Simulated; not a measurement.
# ZnP2K4, a composed functional: a self-consistent calculation at fixed positions

Program: an electronic-structure code (development build), plane waves with its own PAW datasets. The cell matches entry 7222947 of the Crystallography Open Database, at 1.049 times its volume per atom.

## Input

Lengths are in Å, energies in eV and positions fractional. Keys for the starting density, mixing and convergence are left out.

```yaml
crystal:
  lattice:
    - [5.754554, 0.0, 0.0]
    - [-2.877277, 4.983592, 0.0]
    - [0.0, -3.322391, 8.839427]
  atoms:
    - { symbol: Zn, position: [0.0, 0.0, 0.0] }
    - { symbol: P, position: [0.0845, 0.169, 0.2535] }
    - { symbol: P, position: [0.9155, 0.831, 0.7465] }
    - { symbol: K, position: [0.3894, 0.7788, 0.1682] }
    - { symbol: K, position: [0.6106, 0.2212, 0.8318] }
    - { symbol: K, position: [0.2086, 0.4172, 0.6258] }
    - { symbol: K, position: [0.7914, 0.5828, 0.3742] }
kpoints:
  mp_grid: { grid: [2, 3, 1], shift: [0, 0, 0] }
magnetization:
  spin_polarized: false
scf:
  occupations: { method: fermi_dirac }
hamiltonian:
  pseudopotentials: { kind: paw }
  xc:
    exchange: hjs_pbesol
    correlation: pbesol
    exx: { coeff: 0.305, omega: 0.155 }
basis:
  ecutwfc: 420
```

## Result

The hybrid ran on the mesh above. Its free energy and density were then corrected to a 4×4×2 mesh, by adding the change that a PBEsol run showed between the two meshes.

- Free energy: -10889.5197 eV per cell, -1555.6457 eV per atom (its zero depends on the PAW datasets)
- Valence electrons: 58
- k-points at the start of the run: 4
- Spin: not polarised

Electrons near each atom are the smooth valence density's integral over a sphere (radii in Å: Zn 1.40, P 1.39, K 1.40). The spheres may overlap, only waves up to 11 Å⁻¹ are summed, and the values aren't ionic charges.

| Atom | Electrons |
|---|---|
| Zn 1 | 11.40 |
| P 2 | 4.37 |
| P 3 | 4.37 |
| K 4 | 7.84 |
| K 5 | 7.84 |
| K 6 | 7.82 |
| K 7 | 7.82 |

Long-wave Fourier components of the smooth valence density, as its integral over the cell times exp(-iG·r), in electrons:

| h k l | d, Å | Re | Im |
|---|---|---|---|
| 0 0 1 | 8.839 | 7.72 | 0.00 |
| 0 1 -1 | 4.898 | 9.74 | 0.00 |
| 1 0 0 | 4.898 | 9.74 | 0.00 |
| 1 -1 0 | 4.898 | 9.74 | 0.00 |
| 0 1 0 | 4.665 | 4.33 | 0.00 |
| 1 0 -1 | 4.665 | 4.33 | 0.00 |
| 1 -1 1 | 4.665 | 4.33 | 0.00 |
| 0 0 2 | 4.420 | -4.09 | 0.00 |
| 1 0 1 | 3.984 | 1.08 | 0.00 |
| 1 -1 -1 | 3.984 | 1.08 | 0.00 |
| 0 1 -2 | 3.984 | 1.07 | 0.00 |
| 0 1 1 | 3.632 | 27.0 | 0.00 |
| 1 0 -2 | 3.632 | 27.0 | 0.00 |
| 1 -1 2 | 3.632 | 27.0 | 0.00 |

This state isn't known to be the ground state.
